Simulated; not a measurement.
# S, PBE: a self-consistent calculation at fixed positions

Program: an electronic-structure code (development build), plane waves with its own PAW datasets. The system is an isolated atom, molecule or cluster in a periodic box.

## Input

Lengths are in Å, energies in eV and positions fractional. Keys for the starting density, mixing and convergence are left out.

```yaml
crystal:
  lattice:
    - [9.186879, 0.0, 0.0]
    - [0.0, 6.672804, 0.0]
    - [0.0, 0.0, 9.014035]
  atoms:
    - { symbol: S, position: [0.812887, 0.171038, 0.808921] }
kpoints:
  mp_grid: { grid: [1, 1, 1], shift: [0.0, 0.0, 0.0] }
magnetization:
  spin_polarized: false
scf:
  occupations: { method: fermi_dirac }
  lower_state_search: "off"
hamiltonian:
  pseudopotentials: { kind: paw }
  xc: pbe
basis:
  ecutwfc: 420
```

## Result

- Free energy: -898.3378 eV per cell, -898.3378 eV per atom (its zero depends on the PAW datasets)
- Energy extrapolated to zero smearing: -898.1469 eV per cell
- Valence electrons: 6
- k-points at the start of the run: 1
- Spin: not polarised

Electrons near each atom are the smooth valence density's integral over a sphere (radii in Å: S 1.32). The spheres may overlap, only waves up to 11 Å⁻¹ are summed, and the values aren't ionic charges.

| Atom | Electrons |
|---|---|
| S 1 | 4.70 |

Long-wave Fourier components of the smooth valence density, as its integral over the cell times exp(-iG·r), in electrons:

| h k l | d, Å | Re | Im |
|---|---|---|---|
| 1 0 0 | 9.187 | 2.09 | 5.02 |
| 0 0 1 | 9.014 | 1.96 | 5.05 |
| 0 1 0 | 6.673 | 2.38 | -4.39 |
| 1 0 1 | 6.434 | -3.54 | 3.40 |
| 1 0 -1 | 6.434 | 4.91 | -0.12 |
| 1 1 0 | 5.399 | 4.51 | 0.46 |
| 1 -1 0 | 5.399 | -2.85 | 3.53 |
| 0 1 1 | 5.363 | 4.48 | 0.57 |
| 0 1 -1 | 5.363 | -2.92 | -3.44 |
| 1 1 1 | 4.632 | 1.09 | 3.96 |
| 1 1 -1 | 4.632 | 1.86 | -3.66 |
| 1 -1 1 | 4.632 | -3.91 | -1.25 |
| 1 -1 -1 | 4.632 | 2.05 | 3.56 |
| 2 0 0 | 4.593 | -2.87 | 2.90 |

This state isn't known to be the ground state.
